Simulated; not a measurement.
# Sn9Br18, a composed functional: a self-consistent calculation at fixed positions

Program: an electronic-structure code (development build), plane waves with its own PAW datasets. The cell is a slab in vacuum. It was generated, and needn't be a real material.

## Input

Lengths are in Å, energies in eV and positions fractional. Keys for the starting density, mixing and convergence are left out.

```yaml
crystal:
  lattice:
    - [4.019667, 0.0, 0.0]
    - [0.047281, -6.563678, 0.0]
    - [0.0, 0.0, 47.63142603]
  atoms:
    - { symbol: Sn, position: [0.906071, 0.96309, 0.17845361] }
    - { symbol: Sn, position: [0.341485, 0.997204, 0.24549537] }
    - { symbol: Sn, position: [0.869039, 0.989976, 0.32262703] }
    - { symbol: Sn, position: [0.379018, 0.973765, 0.39266367] }
    - { symbol: Sn, position: [0.002674, 0.996347, 0.4699023] }
    - { symbol: Sn, position: [0.453309, 0.023463, 0.5483469] }
    - { symbol: Sn, position: [0.02528, 0.000166, 0.62329212] }
    - { symbol: Sn, position: [0.431785, 0.948498, 0.69996029] }
    - { symbol: Sn, position: [0.912932, 0.014269, 0.77356048] }
    - { symbol: Br, position: [0.917054, 0.227036, 0.22690658] }
    - { symbol: Br, position: [0.396425, 0.284343, 0.30190973] }
    - { symbol: Br, position: [0.931538, 0.207558, 0.37657329] }
    - { symbol: Br, position: [0.437983, 0.279459, 0.44650297] }
    - { symbol: Br, position: [0.917689, 0.218684, 0.51759673] }
    - { symbol: Br, position: [0.390916, 0.223626, 0.59833474] }
    - { symbol: Br, position: [0.892935, 0.227185, 0.66692742] }
    - { symbol: Br, position: [0.362695, 0.250053, 0.74143143] }
    - { symbol: Br, position: [0.917048, 0.266225, 0.82154639] }
    - { symbol: Br, position: [0.360537, 0.73267, 0.19878674] }
    - { symbol: Br, position: [0.901491, 0.76359, 0.27887853] }
    - { symbol: Br, position: [0.416134, 0.731935, 0.34753717] }
    - { symbol: Br, position: [0.883915, 0.778425, 0.42090562] }
    - { symbol: Br, position: [0.384651, 0.732307, 0.50331755] }
    - { symbol: Br, position: [0.859228, 0.68948, 0.56391763] }
    - { symbol: Br, position: [0.363835, 0.77051, 0.64419659] }
    - { symbol: Br, position: [0.903846, 0.727538, 0.72578493] }
    - { symbol: Br, position: [0.377702, 0.729682, 0.79066787] }
kpoints:
  mp_grid: { grid: [5, 3, 1], shift: [0.5, 0.5, 0.0] }
magnetization:
  spin_polarized: false
scf:
  occupations: { method: fermi_dirac }
  lower_state_search: "off"
hamiltonian:
  pseudopotentials: { kind: paw }
  xc: { exchange: r2scan, correlation: pbe }
efield:
  axis: 3
  dipole_correction: true
basis:
  ecutwfc: 500
```

## Result

- Free energy: -104618.9909 eV per cell, -3874.7774 eV per atom (its zero depends on the PAW datasets)
- Energy extrapolated to zero smearing: -104618.7978 eV per cell
- Valence electrons: 252
- k-points at the start of the run: 8
- Spin: not polarised

Electrons near each atom are the smooth valence density's integral over a sphere (radii in Å: Sn 1.40, Br 1.40). The spheres may overlap, only waves up to 11 Å⁻¹ are summed, and the values aren't ionic charges.

| Atom | Electrons |
|---|---|
| Sn 1 | 12.08 |
| Sn 2 | 12.16 |
| Sn 3 | 12.10 |
| Sn 4 | 12.23 |
| Sn 5 | 12.03 |
| Sn 6 | 12.05 |
| Sn 7 | 12.48 |
| Sn 8 | 12.03 |
| Sn 9 | 11.94 |
| Br 10 | 6.22 |
| Br 11 | 6.08 |
| Br 12 | 6.25 |
| Br 13 | 6.08 |
| Br 14 | 6.18 |
| Br 15 | 6.27 |
| Br 16 | 6.14 |
| Br 17 | 6.10 |
| Br 18 | 5.97 |
| Br 19 | 6.19 |
| Br 20 | 6.19 |
| Br 21 | 6.17 |
| Br 22 | 6.21 |
| Br 23 | 6.10 |
| Br 24 | 6.07 |
| Br 25 | 6.34 |
| Br 26 | 6.14 |
| Br 27 | 6.04 |

Long-wave Fourier components of the smooth valence density, as its integral over the cell times exp(-iG·r), in electrons:

| h k l | d, Å | Re | Im |
|---|---|---|---|
| 0 0 1 | 47.631 | -102 | -6.47 |
| 0 0 2 | 23.816 | -52.9 | -3.76 |
| 0 0 3 | 15.877 | -0.88 | -0.36 |
| 0 0 4 | 11.908 | 24.0 | 4.07 |
| 0 0 5 | 9.526 | 21.4 | 9.30 |
| 0 0 6 | 7.939 | 1.26 | -3.66 |
| 0 0 7 | 6.804 | -16.4 | -7.14 |
| 0 1 0 | 6.564 | 106 | 6.87 |
| 0 1 1 | 6.502 | -37.1 | -10.2 |
| 0 1 -1 | 6.502 | -49.6 | 8.91 |
| 0 1 2 | 6.328 | -18.4 | -13.2 |
| 0 1 -2 | 6.328 | -26.9 | 1.41 |
| 0 1 3 | 6.066 | 6.06 | 2.80 |
| 0 1 -3 | 6.066 | -1.12 | 1.71 |

This state isn't known to be the ground state.
